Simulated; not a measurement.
# NiHf7O16, LDA +U: a self-consistent calculation at fixed positions

Program: an electronic-structure code (development build), plane waves with its own PAW datasets. The cell is a crystal's, with a point defect. It was generated, and needn't be a real material.

## Input

Lengths are in Å, energies in eV and positions fractional. Keys for the starting density, mixing and convergence are left out.

```yaml
crystal:
  lattice:
    - [0.0, 5.10047636, 5.10047636]
    - [5.10047636, 0.0, 5.10047636]
    - [5.10047636, 5.10047636, 0.0]
  atoms:
    - { symbol: Ni, position: [0.0, 0.0, 0.0], spin: 3.0 }
    - { symbol: Hf, position: [0.0, 0.0, 0.5] }
    - { symbol: Hf, position: [0.0, 0.5, 0.0] }
    - { symbol: Hf, position: [0.0, 0.5, 0.5] }
    - { symbol: Hf, position: [0.5, 0.0, 0.0] }
    - { symbol: Hf, position: [0.5, 0.0, 0.5] }
    - { symbol: Hf, position: [0.5, 0.5, 0.0] }
    - { symbol: Hf, position: [0.5, 0.5, 0.5] }
    - { symbol: O, position: [0.130283983, 0.130283983, 0.130283983] }
    - { symbol: O, position: [0.130283983, 0.130283983, 0.60914805] }
    - { symbol: O, position: [0.130283983, 0.60914805, 0.130283983] }
    - { symbol: O, position: [0.125, 0.625, 0.625] }
    - { symbol: O, position: [0.60914805, 0.130283983, 0.130283983] }
    - { symbol: O, position: [0.625, 0.125, 0.625] }
    - { symbol: O, position: [0.625, 0.625, 0.125] }
    - { symbol: O, position: [0.625, 0.625, 0.625] }
    - { symbol: O, position: [0.375, 0.375, 0.375] }
    - { symbol: O, position: [0.375, 0.375, 0.875] }
    - { symbol: O, position: [0.375, 0.875, 0.375] }
    - { symbol: O, position: [0.39085195, 0.869716017, 0.869716017] }
    - { symbol: O, position: [0.875, 0.375, 0.375] }
    - { symbol: O, position: [0.869716017, 0.39085195, 0.869716017] }
    - { symbol: O, position: [0.869716017, 0.869716017, 0.39085195] }
    - { symbol: O, position: [0.869716017, 0.869716017, 0.869716017] }
kpoints:
  mp_grid: { grid: [3, 3, 3], shift: [0.0, 0.0, 0.0] }
magnetization:
  spin_polarized: true
scf:
  occupations: { method: fermi_dirac, width: 0.0402 }
hamiltonian:
  pseudopotentials: { kind: paw }
  xc: lda
  hubbard:
    projectors: all-electron-ortho-atomic
    sites: [{ species: Ni, l: d, u_eff: 5.8 }]
basis:
  ecutwfc: 420
total_charge: -1
```

## Result

- Free energy: -123011.4452 eV per cell, -5125.4769 eV per atom (its zero depends on the PAW datasets)
- Energy extrapolated to zero smearing: -123011.4271 eV per cell
- Valence electrons: 297
- k-points at the start of the run: 14 (the crystal's symmetry wasn't imposed)
- Spin: collinear

Electrons near each atom are the smooth valence density's integral over a sphere (radii in Å: Ni 1.38, Hf 1.40, O 0.95). The spheres may overlap, only waves up to 11 Å⁻¹ are summed, and the values aren't ionic charges. The spin moments are the program's own, from other spheres that don't overlap.

| Atom | Electrons | Spin moment, μB |
|---|---|---|
| Ni 1 | 16.96 | 1.74 |
| Hf 2 | 24.22 | 0.00 |
| Hf 3 | 24.22 | 0.00 |
| Hf 4 | 24.22 | 0.00 |
| Hf 5 | 24.22 | 0.00 |
| Hf 6 | 24.22 | 0.00 |
| Hf 7 | 24.22 | 0.00 |
| Hf 8 | 24.16 | 0.00 |
| O 9 | 5.73 | 0.05 |
| O 10 | 5.73 | 0.05 |
| O 11 | 5.72 | 0.06 |
| O 12 | 5.78 | 0.01 |
| O 13 | 5.73 | 0.05 |
| O 14 | 5.78 | 0.01 |
| O 15 | 5.78 | 0.01 |
| O 16 | 5.78 | 0.01 |
| O 17 | 5.78 | 0.01 |
| O 18 | 5.78 | 0.01 |
| O 19 | 5.78 | 0.01 |
| O 20 | 5.73 | 0.05 |
| O 21 | 5.78 | 0.01 |
| O 22 | 5.72 | 0.06 |
| O 23 | 5.73 | 0.05 |
| O 24 | 5.73 | 0.05 |

Eigenvalues of the Hubbard occupation matrices (spin up; spin down):

- Ni 1 3d: 1.00 1.00 1.00 1.00 1.00; 0.14 0.14 0.97 1.00 1.00

Long-wave Fourier components of the smooth valence density, as its integral over the cell times exp(-iG·r), in electrons:

| h k l | d, Å | Re | Im |
|---|---|---|---|
| 0 0 1 | 5.889 | -7.93 | 0.00 |
| 0 1 0 | 5.889 | -7.93 | 0.00 |
| 1 0 0 | 5.889 | -7.93 | 0.00 |
| 1 1 1 | 5.889 | -7.93 | 0.00 |
| 0 1 1 | 5.101 | -8.97 | 0.00 |
| 1 0 1 | 5.101 | -8.97 | 0.00 |
| 1 1 0 | 5.101 | -8.97 | 0.00 |
| 0 1 -1 | 3.607 | -4.57 | 0.00 |
| 1 0 -1 | 3.607 | -4.56 | 0.00 |
| 1 1 2 | 3.607 | -4.56 | 0.00 |
| 1 -1 0 | 3.607 | -4.57 | 0.00 |
| 1 2 1 | 3.607 | -4.57 | 0.00 |
| 2 1 1 | 3.607 | -4.56 | 0.00 |
| 0 1 2 | 3.076 | -4.35 | 0.00 |

This state isn't known to be the ground state.
